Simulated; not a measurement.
# PbPd2Y, a composed functional: a self-consistent calculation at fixed positions

Program: an electronic-structure code (development build), plane waves with its own PAW datasets. The cell is strained, with displaced atoms. It was generated, and needn't be a real material.

## Input

Lengths are in Å, energies in eV and positions fractional. Keys for the starting density, mixing and convergence are left out.

```yaml
crystal:
  lattice:
    - [-0.015717, 3.442801, 3.464533]
    - [3.518704, -0.020857, 3.469674]
    - [3.505894, 3.435131, -0.008047]
  atoms:
    - { symbol: Pb, position: [0.017688, 0.993035, 0.958397] }
    - { symbol: Pd, position: [0.203744, 0.247634, 0.270285] }
    - { symbol: Pd, position: [0.735877, 0.750301, 0.770505] }
    - { symbol: "Y", position: [0.521846, 0.517826, 0.469939] }
kpoints:
  mp_grid: { grid: [3, 3, 3], shift: [0, 0, 0] }
magnetization:
  spin_polarized: false
scf:
  occupations: { method: fermi_dirac, width: 0.0186 }
hamiltonian:
  pseudopotentials: { kind: paw }
  xc:
    exchange: pbe
    correlation: pbe
    exx: { coeff: 0.217, omega: 0.339 }
basis:
  ecutwfc: 420
```

## Result

The hybrid ran on the mesh above. Its free energy and density were then corrected to a 5×5×5 mesh, by adding the change that a PBE run showed between the two meshes.

- Free energy: -29713.3405 eV per cell, -7428.3351 eV per atom (its zero depends on the PAW datasets)
- Valence electrons: 61
- k-points at the start of the run: 14
- Spin: not polarised

Electrons near each atom are the smooth valence density's integral over a sphere (radii in Å: Pb 1.40, Pd 1.40, Y 1.40). The spheres may overlap, only waves up to 11 Å⁻¹ are summed, and the values aren't ionic charges.

| Atom | Electrons |
|---|---|
| Pb 1 | 12.11 |
| Pd 2 | 17.32 |
| Pd 3 | 17.31 |
| Y 4 | 8.83 |

Long-wave Fourier components of the smooth valence density, as the integral over the cell of the density times exp(-iG·r), in electrons:

| h k l | d, Å | Re | Im |
|---|---|---|---|
| 0 1 0 | 4.033 | 3.02 | 1.20 |
| 1 0 0 | 4.025 | 5.55 | 0.45 |
| 0 0 1 | 4.013 | 2.56 | 1.16 |
| 1 1 1 | 4.001 | -0.51 | 2.05 |
| 0 1 1 | 3.520 | -11.6 | 6.31 |
| 1 1 0 | 3.471 | -10.9 | -7.16 |
| 1 0 1 | 3.449 | -11.2 | 0.01 |
| 1 -1 0 | 2.474 | 29.0 | 2.55 |
| 1 0 -1 | 2.473 | 27.7 | 2.69 |
| 1 2 1 | 2.470 | 29.0 | 2.13 |
| 1 1 2 | 2.454 | 28.4 | 1.90 |
| 0 1 -1 | 2.451 | 28.7 | 0.18 |
| 2 1 1 | 2.442 | 27.9 | 4.52 |
| 0 2 1 | 2.121 | 0.98 | 1.73 |

This state isn't known to be the ground state.
